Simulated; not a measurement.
# H5Pd4P4, PBE: a self-consistent calculation at fixed positions

Program: an electronic-structure code (development build), plane waves with its own PAW datasets. The cell is a known structure type with other elements put in, at an estimated volume. It was generated, and needn't be a real material.

## Input

Lengths are in Å, energies in eV and positions fractional. Keys for the starting density, mixing and convergence are left out.

```yaml
crystal:
  lattice:
    - [0.0, 0.0, 3.314863]
    - [4.696284, -4.696284, 1.657432]
    - [4.696284, 4.696284, -1.657432]
  atoms:
    - { symbol: H, position: [0.0, 0.0, 0.0] }
    - { symbol: H, position: [0.37722, 0.93317, 0.68761] }
    - { symbol: H, position: [0.31039, 0.31239, 0.93317] }
    - { symbol: H, position: [0.62278, 0.06683, 0.31239] }
    - { symbol: H, position: [0.68961, 0.68761, 0.06683] }
    - { symbol: Pd, position: [0.11385, 0.2915, 0.5192] }
    - { symbol: Pd, position: [0.40535, 0.4808, 0.2915] }
    - { symbol: Pd, position: [0.88615, 0.7085, 0.4808] }
    - { symbol: Pd, position: [0.59465, 0.5192, 0.7085] }
    - { symbol: P, position: [0.2434, 0.8174, 0.3042] }
    - { symbol: P, position: [0.0608, 0.6958, 0.8174] }
    - { symbol: P, position: [0.7566, 0.1826, 0.6958] }
    - { symbol: P, position: [0.9392, 0.3042, 0.1826] }
kpoints:
  mp_grid: { grid: [6, 3, 3], shift: [0.5, 0.5, 0.5] }
magnetization:
  spin_polarized: false
scf:
  occupations: { method: fermi_dirac }
  lower_state_search: "off"
hamiltonian:
  pseudopotentials: { kind: paw }
  xc: pbe
basis:
  ecutwfc: 420
```

## Result

- Free energy: -30981.5682 eV per cell, -2383.1976 eV per atom (its zero depends on the PAW datasets)
- Energy extrapolated to zero smearing: -30981.4835 eV per cell
- Valence electrons: 97
- k-points at the start of the run: 27
- Spin: not polarised

Electrons near each atom are the smooth valence density's integral over a sphere (radii in Å: H 0.66, Pd 1.40, P 1.39). The spheres may overlap, only waves up to 11 Å⁻¹ are summed, and the values aren't ionic charges.

| Atom | Electrons |
|---|---|
| H 1 | 0.47 |
| H 2 | 0.49 |
| H 3 | 0.49 |
| H 4 | 0.49 |
| H 5 | 0.49 |
| Pd 6 | 18.15 |
| Pd 7 | 18.15 |
| Pd 8 | 18.15 |
| Pd 9 | 18.15 |
| P 10 | 5.11 |
| P 11 | 5.11 |
| P 12 | 5.11 |
| P 13 | 5.11 |

Long-wave Fourier components of the smooth valence density, as its integral over the cell times exp(-iG·r), in electrons:

| h k l | d, Å | Re | Im |
|---|---|---|---|
| 0 0 1 | 6.641 | -38.2 | 0.00 |
| 0 1 0 | 6.641 | -38.2 | 0.00 |
| 0 1 -1 | 4.696 | 13.1 | 0.00 |
| 0 1 1 | 4.696 | 13.1 | 0.00 |
| 0 0 2 | 3.321 | -2.78 | 0.00 |
| 0 2 0 | 3.321 | -2.78 | 0.00 |
| 1 1 0 | 3.126 | 1.08 | 0.00 |
| 1 1 -1 | 3.126 | 1.08 | 0.00 |
| 1 0 0 | 3.126 | 1.08 | 0.00 |
| 1 0 -1 | 3.126 | 1.08 | 0.00 |
| 0 1 2 | 2.970 | 6.20 | 0.00 |
| 0 1 -2 | 2.970 | 20.3 | 0.00 |
| 0 2 1 | 2.970 | 20.3 | 0.00 |
| 0 2 -1 | 2.970 | 6.20 | 0.00 |

This state isn't known to be the ground state.
